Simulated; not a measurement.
# SnMnF6, r2SCAN: a self-consistent calculation at fixed positions

Program: an electronic-structure code (development build), plane waves with its own PAW datasets. The cell is strained, with displaced atoms. It was generated, and needn't be a real material.

## Input

Lengths are in Å, energies in eV and positions fractional. Keys for the starting density, mixing and convergence are left out.

```yaml
crystal:
  lattice:
    - [2.663596, 4.804565, -0.107273]
    - [-2.784962, 4.874635, -0.036679]
    - [-0.02103, -3.298788, 4.820749]
  atoms:
    - { symbol: Sn, position: [0.986961, 0.991398, 0.936566] }
    - { symbol: Mn, position: [0.544857, 0.525341, 0.560483] }
    - { symbol: F, position: [0.464182, 0.7674, 0.258517] }
    - { symbol: F, position: [0.008755, 0.434967, 0.24057] }
    - { symbol: F, position: [0.825933, 0.96374, 0.235285] }
    - { symbol: F, position: [0.621826, 0.222575, 0.747905] }
    - { symbol: F, position: [0.979942, 0.563267, 0.748909] }
    - { symbol: F, position: [0.179131, 0.011674, 0.759489] }
kpoints:
  mp_grid: { grid: [4, 4, 4], shift: [0.5, 0.5, 0.5] }
magnetization:
  spin_polarized: false
scf:
  occupations: { method: fermi_dirac }
  lower_state_search: "off"
hamiltonian:
  pseudopotentials: { kind: paw }
  xc: r2scan
total_charge: -1
basis:
  ecutwfc: 500
```

## Result

- Free energy: -14792.1804 eV per cell, -1849.0225 eV per atom (its zero depends on the PAW datasets)
- Energy extrapolated to zero smearing: -14792.0883 eV per cell
- Valence electrons: 72
- k-points at the start of the run: 32
- Spin: not polarised

Electrons near each atom are the smooth valence density's integral over a sphere (radii in Å: Sn 1.40, Mn 1.40, F 0.96). The spheres may overlap, only waves up to 11 Å⁻¹ are summed, and the values aren't ionic charges.

| Atom | Electrons |
|---|---|
| Sn 1 | 12.63 |
| Mn 2 | 13.77 |
| F 3 | 6.65 |
| F 4 | 6.67 |
| F 5 | 6.64 |
| F 6 | 6.82 |
| F 7 | 6.71 |
| F 8 | 6.78 |

Long-wave Fourier components of the smooth valence density, as its integral over the cell times exp(-iG·r), in electrons:

| h k l | d, Å | Re | Im |
|---|---|---|---|
| 0 0 1 | 4.770 | -0.96 | 8.47 |
| 1 1 -1 | 4.625 | 1.00 | -4.97 |
| 0 1 0 | 4.561 | 0.75 | 3.56 |
| 1 0 0 | 4.411 | 5.95 | 7.59 |
| 1 0 -1 | 3.994 | 17.8 | -2.99 |
| 0 1 -1 | 3.971 | 11.9 | -1.38 |
| 1 1 0 | 3.951 | 16.3 | -5.05 |
| 1 1 -2 | 2.919 | 17.1 | -1.11 |
| 0 1 1 | 2.880 | 24.2 | -1.65 |
| 1 2 -1 | 2.807 | -2.37 | -4.63 |
| 1 0 1 | 2.795 | 19.2 | -1.32 |
| 2 1 -1 | 2.744 | 4.99 | -1.73 |
| 1 -1 0 | 2.723 | 8.10 | 0.01 |
| 1 0 -2 | 2.485 | -10.3 | -10.1 |

This state isn't known to be the ground state.
